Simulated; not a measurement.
# Hg4Au2P4, a composed functional: a self-consistent calculation at fixed positions

Program: an electronic-structure code (development build), plane waves with its own PAW datasets. The cell is a known structure type with other elements put in, at an estimated volume, with no exact symmetry. It was generated, and needn't be a real material.

## Input

Lengths are in Å, energies in eV and positions fractional. Keys for the starting density, mixing and convergence are left out.

```yaml
crystal:
  lattice:
    - [6.02497406, 0.08317015, 0.01992396]
    - [2.92422142, -6.37932925, -0.19271495]
    - [-0.01748846, -0.16763003, -5.40968975]
  atoms:
    - { symbol: Hg, position: [0.790481, 0.401063, 0.772468] }
    - { symbol: Hg, position: [0.201178, 0.572403, 0.258631] }
    - { symbol: Hg, position: [0.411346, 0.167721, 0.749334] }
    - { symbol: Hg, position: [0.582666, 0.856191, 0.241306] }
    - { symbol: Au, position: [0.971329, 0.010646, 0.995125] }
    - { symbol: Au, position: [0.991399, 0.977767, 0.509344] }
    - { symbol: P, position: [0.281784, 0.782427, 0.751297] }
    - { symbol: P, position: [0.698065, 0.218024, 0.276213] }
    - { symbol: P, position: [0.06657, 0.195087, 0.259759] }
    - { symbol: P, position: [0.933465, 0.795665, 0.730003] }
kpoints:
  mp_grid: { grid: [3, 3, 4], shift: [0.0, 0.5, 0.5] }
magnetization:
  spin_polarized: false
scf:
  occupations: { method: fermi_dirac }
  lower_state_search: "off"
hamiltonian:
  pseudopotentials: { kind: paw }
  xc: { exchange: { pbe: 0.17, rpw86: 0.83 }, correlation: pbe }
basis:
  ecutwfc: 420
```

## Result

- Free energy: -85008.2707 eV per cell, -8500.8271 eV per atom (its zero depends on the PAW datasets)
- Energy extrapolated to zero smearing: -85008.2375 eV per cell
- Valence electrons: 138
- k-points at the start of the run: 18
- Spin: not polarised

Electrons near each atom are the smooth valence density's integral over a sphere (radii in Å: Hg 1.40, Au 1.40, P 1.39). The spheres may overlap, only waves up to 11 Å⁻¹ are summed, and the values aren't ionic charges.

| Atom | Electrons |
|---|---|
| Hg 1 | 18.55 |
| Hg 2 | 18.52 |
| Hg 3 | 18.53 |
| Hg 4 | 18.54 |
| Au 5 | 18.58 |
| Au 6 | 19.32 |
| P 7 | 5.26 |
| P 8 | 5.05 |
| P 9 | 5.29 |
| P 10 | 6.69 |

Long-wave Fourier components of the smooth valence density, as its integral over the cell times exp(-iG·r), in electrons:

| h k l | d, Å | Re | Im |
|---|---|---|---|
| 0 1 0 | 6.410 | 26.8 | -2.72 |
| 1 0 0 | 5.510 | 16.9 | 3.33 |
| 0 0 1 | 5.402 | 1.15 | 1.36 |
| 1 1 0 | 5.395 | 15.3 | 7.96 |
| 0 1 1 | 4.264 | 29.4 | -2.95 |
| 0 1 -1 | 4.009 | -30.2 | -4.16 |
| 1 0 -1 | 3.920 | 9.47 | 3.42 |
| 1 1 1 | 3.859 | 12.4 | 0.49 |
| 1 0 1 | 3.798 | -11.0 | 5.44 |
| 1 1 -1 | 3.777 | -12.6 | -9.47 |
| 1 -1 0 | 3.531 | 2.36 | 2.72 |
| 1 2 0 | 3.441 | -0.01 | 1.52 |
| 0 2 0 | 3.205 | 19.5 | 5.15 |
| 1 -1 -1 | 3.032 | -46.0 | 0.73 |

This state isn't known to be the ground state.
